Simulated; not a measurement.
# Pd2InTm, r2SCAN: a self-consistent calculation at fixed positions

Program: an electronic-structure code (development build), plane waves with its own PAW datasets. The cell is a known structure type with other elements put in, at an estimated volume. It was generated, and needn't be a real material.

## Input

Lengths are in Å, energies in eV and positions fractional. Keys for the starting density, mixing and convergence are left out.

```yaml
crystal:
  lattice:
    - [0.0, 3.338397, 3.338397]
    - [3.338397, 0.0, 3.338397]
    - [3.338397, 3.338397, 0.0]
  atoms:
    - { symbol: Pd, position: [0.25, 0.25, 0.25] }
    - { symbol: Pd, position: [0.75, 0.75, 0.75] }
    - { symbol: In, position: [0.0, 0.0, 0.0] }
    - { symbol: Tm, position: [0.5, 0.5, 0.5] }
kpoints:
  mp_grid: { grid: [5, 5, 5], shift: [0.0, 0.0, 0.0] }
magnetization:
  spin_polarized: false
scf:
  occupations: { method: gaussian, width: 0.1104 }
  lower_state_search: standard
hamiltonian:
  pseudopotentials: { kind: paw }
  xc: r2scan
basis:
  ecutwfc: 500
```

## Result

- Free energy: -32508.2626 eV per cell, -8127.0656 eV per atom (its zero depends on the PAW datasets)
- Energy extrapolated to zero smearing: -32508.2030 eV per cell
- Valence electrons: 72
- k-points at the start of the run: 63 (the crystal's symmetry wasn't imposed)
- Spin: not polarised

Electrons near each atom are the smooth valence density's integral over a sphere (radii in Å: Pd 1.40, In 1.40, Tm 1.40). The spheres may overlap, only waves up to 11 Å⁻¹ are summed, and the values aren't ionic charges.

| Atom | Electrons |
|---|---|
| Pd 1 | 17.37 |
| Pd 2 | 17.37 |
| In 3 | 11.56 |
| Tm 4 | 21.00 |

Long-wave Fourier components of the smooth valence density, as its integral over the cell times exp(-iG·r), in electrons:

| h k l | d, Å | Re | Im |
|---|---|---|---|
| 0 0 1 | 3.855 | -8.73 | 0.00 |
| 0 1 0 | 3.855 | -8.73 | 0.00 |
| 1 0 0 | 3.855 | -8.73 | 0.00 |
| 1 1 1 | 3.855 | -8.73 | 0.00 |
| 0 1 1 | 3.338 | -0.33 | 0.00 |
| 1 0 1 | 3.338 | -0.33 | 0.00 |
| 1 1 0 | 3.338 | -0.33 | 0.00 |
| 0 1 -1 | 2.361 | 37.8 | 0.00 |
| 1 0 -1 | 2.361 | 37.8 | 0.00 |
| 1 1 2 | 2.361 | 37.8 | 0.00 |
| 1 2 1 | 2.361 | 37.8 | 0.00 |
| 1 -1 0 | 2.361 | 37.8 | 0.00 |
| 2 1 1 | 2.361 | 37.8 | 0.00 |
| 0 1 2 | 2.013 | -6.93 | 0.00 |

This state isn't known to be the ground state.
